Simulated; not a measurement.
# Pt4Br2, r2SCAN: a self-consistent calculation at fixed positions

Program: an electronic-structure code (development build), plane waves with its own PAW datasets. The cell is a known structure type with other elements put in, at an estimated volume. It was generated, and needn't be a real material.

## Input

Lengths are in Å, energies in eV and positions fractional. Keys for the starting density, mixing and convergence are left out.

```yaml
crystal:
  lattice:
    - [0.0, 3.874875, 3.874875]
    - [3.874875, 0.0, 3.874875]
    - [3.874875, 3.874875, 0.0]
  atoms:
    - { symbol: Pt, position: [0.625, 0.625, 0.625] }
    - { symbol: Pt, position: [0.125, 0.625, 0.625] }
    - { symbol: Pt, position: [0.625, 0.625, 0.125] }
    - { symbol: Pt, position: [0.625, 0.125, 0.625] }
    - { symbol: Br, position: [0.0, 0.0, 0.0] }
    - { symbol: Br, position: [0.25, 0.25, 0.25] }
kpoints:
  mp_grid: { grid: [4, 4, 4], shift: [0.0, 0.0, 0.0] }
magnetization:
  spin_polarized: false
scf:
  occupations: { method: fermi_dirac }
  lower_state_search: "off"
hamiltonian:
  pseudopotentials: { kind: paw }
  xc: r2scan
basis:
  ecutwfc: 500
```

## Result

- Free energy: -55728.1573 eV per cell, -9288.0262 eV per atom (its zero depends on the PAW datasets)
- Energy extrapolated to zero smearing: -55728.0219 eV per cell
- Valence electrons: 86
- k-points at the start of the run: 8
- Spin: not polarised

Electrons near each atom are the smooth valence density's integral over a sphere (radii in Å: Pt 1.40, Br 1.40). The spheres may overlap, only waves up to 11 Å⁻¹ are summed, and the values aren't ionic charges.

| Atom | Electrons |
|---|---|
| Pt 1 | 16.86 |
| Pt 2 | 16.86 |
| Pt 3 | 16.86 |
| Pt 4 | 16.86 |
| Br 5 | 5.93 |
| Br 6 | 5.93 |

Long-wave Fourier components of the smooth valence density, as its integral over the cell times exp(-iG·r), in electrons:

| h k l | d, Å | Re | Im |
|---|---|---|---|
| 1 1 1 | 4.474 | -15.3 | -15.3 |
| 0 0 1 | 4.474 | -15.3 | 15.3 |
| 0 1 0 | 4.474 | -15.3 | 15.3 |
| 1 0 0 | 4.474 | -15.3 | 15.3 |
| 1 1 2 | 2.740 | 4.64 | 0.00 |
| 1 -1 0 | 2.740 | 4.64 | 0.00 |
| 0 1 -1 | 2.740 | 4.64 | 0.00 |
| 1 0 -1 | 2.740 | 4.64 | 0.00 |
| 1 2 1 | 2.740 | 4.64 | 0.00 |
| 2 1 1 | 2.740 | 4.64 | 0.00 |
| 0 1 2 | 2.337 | 13.1 | 13.1 |
| 0 2 1 | 2.337 | 13.1 | 13.1 |
| 1 0 2 | 2.337 | 13.1 | 13.1 |
| 1 2 2 | 2.337 | 13.1 | -13.1 |

This state isn't known to be the ground state.
